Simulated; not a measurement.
# Sn2Mn4, a composed functional: a self-consistent calculation at fixed positions

Program: an electronic-structure code (development build), plane waves with its own PAW datasets. The cell is strained, with displaced atoms. It was generated, and needn't be a real material.

## Input

Lengths are in Å, energies in eV and positions fractional. Keys for the starting density, mixing and convergence are left out.

```yaml
crystal:
  lattice:
    - [4.475261, -0.069571, 0.054034]
    - [-2.297881, 3.757632, -0.031999]
    - [0.067837, -0.007223, 5.64433]
  atoms:
    - { symbol: Sn, position: [0.316873, 0.654292, 0.251479] }
    - { symbol: Sn, position: [0.646453, 0.323976, 0.755429] }
    - { symbol: Mn, position: [0.329819, 0.662095, 0.750567] }
    - { symbol: Mn, position: [0.658751, 0.330276, 0.24811] }
    - { symbol: Mn, position: [0.987675, 0.974974, 0.987336] }
    - { symbol: Mn, position: [0.99497, 0.988407, 0.496905] }
kpoints:
  mp_grid: { grid: [5, 5, 3], shift: [0.5, 0.0, 0.0] }
magnetization:
  spin_polarized: false
scf:
  occupations: { method: fermi_dirac }
  lower_state_search: "off"
hamiltonian:
  pseudopotentials: { kind: paw }
  xc: { exchange: { rpbe: 0.69, slater: 0.31 }, correlation: pbesol }
basis:
  ecutwfc: 420
```

## Result

- Free energy: -27471.5863 eV per cell, -4578.5977 eV per atom (its zero depends on the PAW datasets)
- Energy extrapolated to zero smearing: -27471.2739 eV per cell
- Valence electrons: 88
- k-points at the start of the run: 38
- Spin: not polarised

Electrons near each atom are the smooth valence density's integral over a sphere (radii in Å: Sn 1.40, Mn 1.40). The spheres may overlap, only waves up to 11 Å⁻¹ are summed, and the values aren't ionic charges.

| Atom | Electrons |
|---|---|
| Sn 1 | 12.53 |
| Sn 2 | 12.56 |
| Mn 3 | 14.64 |
| Mn 4 | 14.63 |
| Mn 5 | 14.36 |
| Mn 6 | 14.33 |

Long-wave Fourier components of the smooth valence density, as its integral over the cell times exp(-iG·r), in electrons:

| h k l | d, Å | Re | Im |
|---|---|---|---|
| 0 0 1 | 5.643 | 0.46 | 0.80 |
| 1 -1 0 | 3.888 | 2.73 | -2.04 |
| 1 0 0 | 3.781 | 1.60 | -0.29 |
| 0 1 0 | 3.721 | 1.67 | 1.75 |
| 1 -1 1 | 3.235 | -4.08 | 0.31 |
| 1 0 1 | 3.170 | 3.58 | 0.49 |
| 1 -1 -1 | 3.170 | 3.65 | -1.96 |
| 1 0 -1 | 3.114 | -4.17 | 1.24 |
| 0 1 -1 | 3.110 | 3.79 | -0.71 |
| 0 1 1 | 3.104 | -4.40 | 1.69 |
| 0 0 2 | 2.821 | -15.7 | 2.50 |
| 1 -1 2 | 2.308 | 31.4 | 0.84 |
| 1 0 2 | 2.283 | 31.6 | 3.41 |
| 1 -1 -2 | 2.260 | 30.4 | -2.13 |

This state isn't known to be the ground state.
